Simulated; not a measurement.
# CoO3Ca2, r2SCAN +U: a self-consistent calculation at fixed positions

Program: an electronic-structure code (development build), plane waves with its own PAW datasets. The cell is strained, with displaced atoms. It was generated, and needn't be a real material.

## Input

Lengths are in Å, energies in eV and positions fractional. Keys for the starting density, mixing and convergence are left out.

```yaml
crystal:
  lattice:
    - [2.309313, 2.262183, -0.049883]
    - [2.319371, -2.27285, -0.027453]
    - [1.641923, 0.049434, -10.551841]
  atoms:
    - { symbol: Co, position: [0.741668, 0.650001, 0.498081] }
    - { symbol: O, position: [0.117651, 0.18344, 0.513261] }
    - { symbol: O, position: [0.842264, 0.80148, 0.336193] }
    - { symbol: Ca, position: [0.306116, 0.355625, 0.276898] }
    - { symbol: Ca, position: [0.174125, 0.19906, 0.733009] }
    - { symbol: O, position: [0.753675, 0.703494, 0.672132] }
kpoints:
  mp_grid: { grid: [6, 6, 2], shift: [0.5, 0.5, 0.5] }
magnetization:
  spin_polarized: true
scf:
  occupations: { method: fermi_dirac, width: 0.0168 }
hamiltonian:
  pseudopotentials: { kind: paw }
  xc: r2scan
  hubbard:
    projectors: all-electron-ortho-atomic
    sites: [{ species: Co, l: d, u_eff: 6.49 }]
basis:
  ecutwfc: 500
```

## Result

- Free energy: -10482.1764 eV per cell, -1747.0294 eV per atom (its zero depends on the PAW datasets)
- Energy extrapolated to zero smearing: -10482.1756 eV per cell
- Valence electrons: 55
- k-points at the start of the run: 36
- Spin: collinear
- Total spin moment of the cell: about 2.6 μB

Electrons near each atom are the smooth valence density's integral over a sphere (radii in Å: Co 1.39, O 0.95, Ca 1.40). The spheres may overlap, only waves up to 11 Å⁻¹ are summed, and the values aren't ionic charges. The spin moments are the program's own, from other spheres that don't overlap.

| Atom | Electrons | Spin moment, μB |
|---|---|---|
| Co 1 | 17.22 | 2.30 |
| O 2 | 5.67 | -0.06 |
| O 3 | 5.83 | -0.01 |
| Ca 4 | 8.63 | 0.01 |
| Ca 5 | 8.64 | 0.00 |
| O 6 | 5.73 | -0.04 |

Eigenvalues of the Hubbard occupation matrices (spin up; spin down):

- Co 1 3d: 0.92 0.99 0.99 1.00 1.00; 0.05 0.07 0.17 0.98 0.99

Long-wave Fourier components of the smooth valence density, as its integral over the cell times exp(-iG·r), in electrons:

| h k l | d, Å | Re | Im |
|---|---|---|---|
| 0 0 1 | 10.523 | -30.9 | 0.56 |
| 0 0 2 | 5.261 | -0.36 | 0.65 |
| 0 0 3 | 3.507 | -2.74 | -0.59 |
| 0 1 0 | 3.226 | -7.29 | 4.81 |
| 1 0 0 | 3.206 | 6.24 | 7.55 |
| 0 1 1 | 3.187 | 7.21 | -5.87 |
| 1 0 1 | 3.182 | -4.77 | -9.48 |
| 0 1 -1 | 2.991 | 4.43 | -11.7 |
| 1 0 -1 | 2.964 | -3.38 | -14.5 |
| 1 0 2 | 2.907 | 0.99 | 14.9 |
| 0 1 2 | 2.900 | -4.63 | 10.9 |
| 0 0 4 | 2.631 | 20.4 | -1.46 |
| 0 1 -2 | 2.621 | -2.98 | 9.55 |
| 1 0 -2 | 2.596 | 0.38 | 13.2 |

This state isn't known to be the ground state.
